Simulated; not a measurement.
# Ni4Dy4Sn4, PBE: a self-consistent calculation at fixed positions

Program: an electronic-structure code (development build), plane waves with its own PAW datasets. The cell is strained, with displaced atoms. It was generated, and needn't be a real material.

## Input

Lengths are in Å, energies in eV and positions fractional. Keys for the starting density, mixing and convergence are left out.

```yaml
crystal:
  lattice:
    - [7.133098, 0.086542, -0.122174]
    - [0.054154, 4.624743, -0.067104]
    - [-0.131422, -0.115354, 7.502289]
  atoms:
    - { symbol: Ni, position: [0.202689, 0.205106, 0.116972] }
    - { symbol: Ni, position: [0.328811, 0.763499, 0.578345] }
    - { symbol: Ni, position: [0.710003, 0.231406, 0.409615] }
    - { symbol: Ni, position: [0.789035, 0.807404, 0.907839] }
    - { symbol: Dy, position: [0.950069, 0.213572, 0.707433] }
    - { symbol: Dy, position: [0.496608, 0.710293, 0.213101] }
    - { symbol: Dy, position: [0.492553, 0.307893, 0.778931] }
    - { symbol: Dy, position: [0.006964, 0.674983, 0.307461] }
    - { symbol: Sn, position: [0.248588, 0.226975, 0.417019] }
    - { symbol: Sn, position: [0.192901, 0.745932, 0.868782] }
    - { symbol: Sn, position: [0.810383, 0.302755, 0.09152] }
    - { symbol: Sn, position: [0.727824, 0.725585, 0.561734] }
kpoints:
  mp_grid: { grid: [3, 4, 3], shift: [0.0, 0.0, 0.5] }
magnetization:
  spin_polarized: false
scf:
  occupations: { method: fermi_dirac, width: 0.0738 }
  lower_state_search: "off"
hamiltonian:
  pseudopotentials: { kind: paw }
  xc: pbe
basis:
  ecutwfc: 420
```

## Result

- Free energy: -89866.5138 eV per cell, -7488.8761 eV per atom (its zero depends on the PAW datasets)
- Energy extrapolated to zero smearing: -89865.4659 eV per cell
- Valence electrons: 208
- k-points at the start of the run: 19
- Spin: not polarised

Electrons near each atom are the smooth valence density's integral over a sphere (radii in Å: Ni 1.38, Dy 1.40, Sn 1.40). The spheres may overlap, only waves up to 11 Å⁻¹ are summed, and the values aren't ionic charges.

| Atom | Electrons |
|---|---|
| Ni 1 | 17.65 |
| Ni 2 | 17.70 |
| Ni 3 | 17.66 |
| Ni 4 | 17.55 |
| Dy 5 | 18.05 |
| Dy 6 | 17.92 |
| Dy 7 | 17.93 |
| Dy 8 | 18.09 |
| Sn 9 | 12.61 |
| Sn 10 | 12.41 |
| Sn 11 | 12.52 |
| Sn 12 | 12.60 |

Long-wave Fourier components of the smooth valence density, as its integral over the cell times exp(-iG·r), in electrons:

| h k l | d, Å | Re | Im |
|---|---|---|---|
| 0 0 1 | 7.497 | -9.77 | -1.62 |
| 1 0 0 | 7.128 | 3.37 | 5.12 |
| 1 0 -1 | 5.256 | 13.2 | 3.75 |
| 1 0 1 | 5.080 | 2.37 | -2.23 |
| 0 1 0 | 4.622 | -4.00 | -0.56 |
| 0 1 -1 | 3.987 | 1.76 | -9.47 |
| 1 1 0 | 3.920 | 9.18 | -9.11 |
| 0 1 1 | 3.884 | 2.13 | 6.70 |
| 1 -1 0 | 3.838 | 2.44 | 4.50 |
| 0 0 2 | 3.748 | -13.0 | 3.21 |
| 2 0 0 | 3.564 | -24.6 | 10.5 |
| 1 1 -1 | 3.537 | -0.04 | -14.3 |
| 1 -1 1 | 3.425 | 19.6 | 3.89 |
| 1 1 1 | 3.413 | -23.3 | 19.2 |

This state isn't known to be the ground state.
